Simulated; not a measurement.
# Mn2Al2F10, LDA: a self-consistent calculation at fixed positions

Program: an electronic-structure code (development build), plane waves with its own PAW datasets. The cell is strained, with displaced atoms. It was generated, and needn't be a real material.

## Input

Lengths are in Å, energies in eV and positions fractional. Keys for the starting density, mixing and convergence are left out.

```yaml
crystal:
  lattice:
    - [3.488793, 0.003005, 0.095917]
    - [1.740265, -4.954659, -0.131259]
    - [-0.255255, -0.346903, -9.532612]
  atoms:
    - { symbol: Mn, position: [0.502503, 0.994843, 0.004344] }
    - { symbol: Mn, position: [0.500197, 0.994207, 0.495202] }
    - { symbol: Al, position: [0.206007, 0.58845, 0.746493] }
    - { symbol: Al, position: [0.786121, 0.414191, 0.249219] }
    - { symbol: F, position: [0.32849, 0.347248, 0.882053] }
    - { symbol: F, position: [0.667426, 0.659672, 0.383026] }
    - { symbol: F, position: [0.673389, 0.659448, 0.11755] }
    - { symbol: F, position: [0.332381, 0.343608, 0.618069] }
    - { symbol: F, position: [0.06899, 0.853237, 0.886838] }
    - { symbol: F, position: [0.92603, 0.147213, 0.384738] }
    - { symbol: F, position: [0.920909, 0.149956, 0.114257] }
    - { symbol: F, position: [0.076367, 0.852232, 0.615754] }
    - { symbol: F, position: [0.691934, 0.618533, 0.752491] }
    - { symbol: F, position: [0.291738, 0.38481, 0.248362] }
kpoints:
  mp_grid: { grid: [6, 4, 2], shift: [0.0, 0.5, 0.0] }
magnetization:
  spin_polarized: false
scf:
  occupations: { method: fermi_dirac }
  lower_state_search: "off"
hamiltonian:
  pseudopotentials: { kind: paw }
  xc: lda
basis:
  ecutwfc: 420
```

## Result

- Free energy: -16652.6526 eV per cell, -1189.4752 eV per atom (its zero depends on the PAW datasets)
- Energy extrapolated to zero smearing: -16652.3211 eV per cell
- Valence electrons: 106
- k-points at the start of the run: 24
- Spin: not polarised

Electrons near each atom are the smooth valence density's integral over a sphere (radii in Å: Mn 1.40, Al 1.40, F 0.96). The spheres may overlap, only waves up to 11 Å⁻¹ are summed, and the values aren't ionic charges.

| Atom | Electrons |
|---|---|
| Mn 1 | 14.30 |
| Mn 2 | 14.16 |
| Al 3 | 5.38 |
| Al 4 | 5.26 |
| F 5 | 6.77 |
| F 6 | 6.72 |
| F 7 | 6.79 |
| F 8 | 6.72 |
| F 9 | 6.68 |
| F 10 | 6.74 |
| F 11 | 6.70 |
| F 12 | 6.75 |
| F 13 | 6.83 |
| F 14 | 6.83 |

Long-wave Fourier components of the smooth valence density, as its integral over the cell times exp(-iG·r), in electrons:

| h k l | d, Å | Re | Im |
|---|---|---|---|
| 0 0 1 | 9.503 | 0.22 | -0.75 |
| 0 1 0 | 4.946 | 14.4 | 1.13 |
| 0 0 2 | 4.752 | 15.3 | 0.06 |
| 0 1 1 | 4.524 | -8.84 | -0.87 |
| 0 1 -1 | 4.263 | 8.33 | 0.78 |
| 0 1 2 | 3.558 | 32.6 | 0.87 |
| 0 1 -2 | 3.309 | 31.9 | 0.74 |
| 1 1 0 | 3.288 | -16.2 | -0.38 |
| 1 0 0 | 3.286 | -15.6 | 0.27 |
| 1 0 -1 | 3.180 | -9.94 | 0.40 |
| 0 0 3 | 3.168 | -0.12 | -1.87 |
| 1 1 -1 | 3.134 | 10.4 | -0.73 |
| 1 1 1 | 3.082 | -10.6 | 1.63 |
| 1 0 1 | 3.036 | 10.2 | 0.56 |

This state isn't known to be the ground state.
